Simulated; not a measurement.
# HgC4F6, r2SCAN: a self-consistent calculation at fixed positions

Program: an electronic-structure code (development build), plane waves with its own PAW datasets. The cell is strained, with displaced atoms. It was generated, and needn't be a real material.

## Input

Lengths are in Å, energies in eV and positions fractional. Keys for the starting density, mixing and convergence are left out.

```yaml
crystal:
  lattice:
    - [4.926774, 0.17501, -0.08898]
    - [-1.488059, 5.319349, -0.137321]
    - [-2.285339, -2.539537, 5.66753]
  atoms:
    - { symbol: Hg, position: [0.000437, 0.002511, 0.019073] }
    - { symbol: C, position: [0.222148, 0.13553, 0.804785] }
    - { symbol: C, position: [0.78923, 0.882909, 0.205076] }
    - { symbol: F, position: [0.412052, 0.027937, 0.760306] }
    - { symbol: F, position: [0.613888, 0.988439, 0.250689] }
    - { symbol: C, position: [0.172584, 0.330063, 0.724467] }
    - { symbol: C, position: [0.795547, 0.670742, 0.253057] }
    - { symbol: F, position: [0.33449, 0.417334, 0.616227] }
    - { symbol: F, position: [0.663775, 0.59144, 0.379522] }
    - { symbol: F, position: [0.017737, 0.458616, 0.77632] }
    - { symbol: F, position: [0.971813, 0.569128, 0.229489] }
kpoints:
  mp_grid: { grid: [4, 4, 3], shift: [0.0, 0.5, 0.0] }
magnetization:
  spin_polarized: false
scf:
  occupations: { method: gaussian, width: 0.0129 }
  lower_state_search: "off"
hamiltonian:
  pseudopotentials: { kind: paw }
  xc: r2scan
basis:
  ecutwfc: 500
```

## Result

- Free energy: -19683.2027 eV per cell, -1789.3821 eV per atom (its zero depends on the PAW datasets)
- Energy extrapolated to zero smearing: -19683.2027 eV per cell
- Valence electrons: 78
- k-points at the start of the run: 24
- Spin: not polarised

Electrons near each atom are the smooth valence density's integral over a sphere (radii in Å: Hg 1.40, C 1.06, F 0.96). The spheres may overlap, only waves up to 11 Å⁻¹ are summed, and the values aren't ionic charges.

| Atom | Electrons |
|---|---|
| Hg 1 | 18.71 |
| C 2 | 4.89 |
| C 3 | 5.51 |
| F 4 | 6.92 |
| F 5 | 7.03 |
| C 6 | 5.77 |
| C 7 | 6.30 |
| F 8 | 6.85 |
| F 9 | 6.87 |
| F 10 | 7.00 |
| F 11 | 7.10 |

Long-wave Fourier components of the smooth valence density, as its integral over the cell times exp(-iG·r), in electrons:

| h k l | d, Å | Re | Im |
|---|---|---|---|
| 0 0 1 | 5.548 | 11.2 | -2.31 |
| 0 1 0 | 4.856 | 7.93 | 0.19 |
| 0 1 -1 | 4.813 | 4.55 | 2.41 |
| 1 0 -1 | 4.566 | -5.24 | 2.11 |
| 1 0 0 | 4.209 | 14.8 | 1.30 |
| 1 -1 0 | 4.061 | 15.2 | 0.01 |
| 1 -1 -1 | 3.453 | 7.97 | 2.34 |
| 1 1 -1 | 3.213 | 7.27 | 2.04 |
| 1 -1 1 | 3.126 | 3.15 | -3.68 |
| 1 0 -2 | 3.094 | 14.3 | 1.88 |
| 0 1 1 | 3.062 | 35.1 | -2.34 |
| 0 1 -2 | 3.030 | 12.9 | 1.51 |
| 1 1 -2 | 2.868 | 22.8 | 2.23 |
| 1 0 1 | 2.775 | 37.6 | -1.60 |

This state isn't known to be the ground state.
